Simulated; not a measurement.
# Pb3Y, revPBE: a self-consistent calculation at fixed positions

Program: an electronic-structure code (development build), plane waves with its own PAW datasets. The cell is disordered. It was generated, and needn't be a real material.

## Input

Lengths are in Å, energies in eV and positions fractional. Keys for the starting density, mixing and convergence are left out.

```yaml
crystal:
  lattice:
    - [4.850435, -0.129245, -0.903803]
    - [-0.19965, 5.073012, 0.526167]
    - [-0.238877, 0.014387, 4.872004]
  atoms:
    - { symbol: Pb, position: [0.231516, 0.612363, 0.820759] }
    - { symbol: Pb, position: [0.532971, 0.12789, 0.696967] }
    - { symbol: Pb, position: [0.176648, 0.070125, 0.120297] }
    - { symbol: "Y", position: [0.807804, 0.517113, 0.245152] }
kpoints:
  mp_grid: { grid: [4, 4, 4], shift: [0.0, 0.5, 0.5] }
magnetization:
  spin_polarized: false
scf:
  occupations: { method: fermi_dirac }
  lower_state_search: "off"
hamiltonian:
  pseudopotentials: { kind: paw }
  xc: revpbe
basis:
  ecutwfc: 420
```

## Result

- Free energy: -39604.7622 eV per cell, -9901.1906 eV per atom (its zero depends on the PAW datasets)
- Energy extrapolated to zero smearing: -39604.7248 eV per cell
- Valence electrons: 53
- k-points at the start of the run: 32
- Spin: not polarised

Electrons near each atom are the smooth valence density's integral over a sphere (radii in Å: Pb 1.40, Y 1.40). The spheres may overlap, only waves up to 11 Å⁻¹ are summed, and the values aren't ionic charges.

| Atom | Electrons |
|---|---|
| Pb 1 | 12.22 |
| Pb 2 | 12.12 |
| Pb 3 | 12.17 |
| Y 4 | 8.82 |

Long-wave Fourier components of the smooth valence density, as its integral over the cell times exp(-iG·r), in electrons:

| h k l | d, Å | Re | Im |
|---|---|---|---|
| 0 1 0 | 5.065 | 1.15 | -4.57 |
| 1 0 0 | 4.793 | -1.66 | -10.7 |
| 0 0 1 | 4.726 | 9.05 | 4.64 |
| 1 0 -1 | 3.821 | -0.47 | 2.35 |
| 0 1 1 | 3.624 | -0.44 | 2.24 |
| 1 -1 0 | 3.591 | -8.51 | -10.4 |
| 1 1 0 | 3.381 | -2.23 | 0.54 |
| 0 1 -1 | 3.308 | 1.72 | 1.39 |
| 1 -1 -1 | 3.247 | 13.8 | 14.6 |
| 1 0 1 | 3.042 | 10.7 | -18.9 |
| 1 1 -1 | 2.886 | 23.5 | -6.96 |
| 1 1 1 | 2.631 | -15.5 | -2.47 |
| 1 -1 1 | 2.584 | -4.02 | -11.3 |
| 0 2 0 | 2.533 | 8.81 | -17.8 |

This state isn't known to be the ground state.
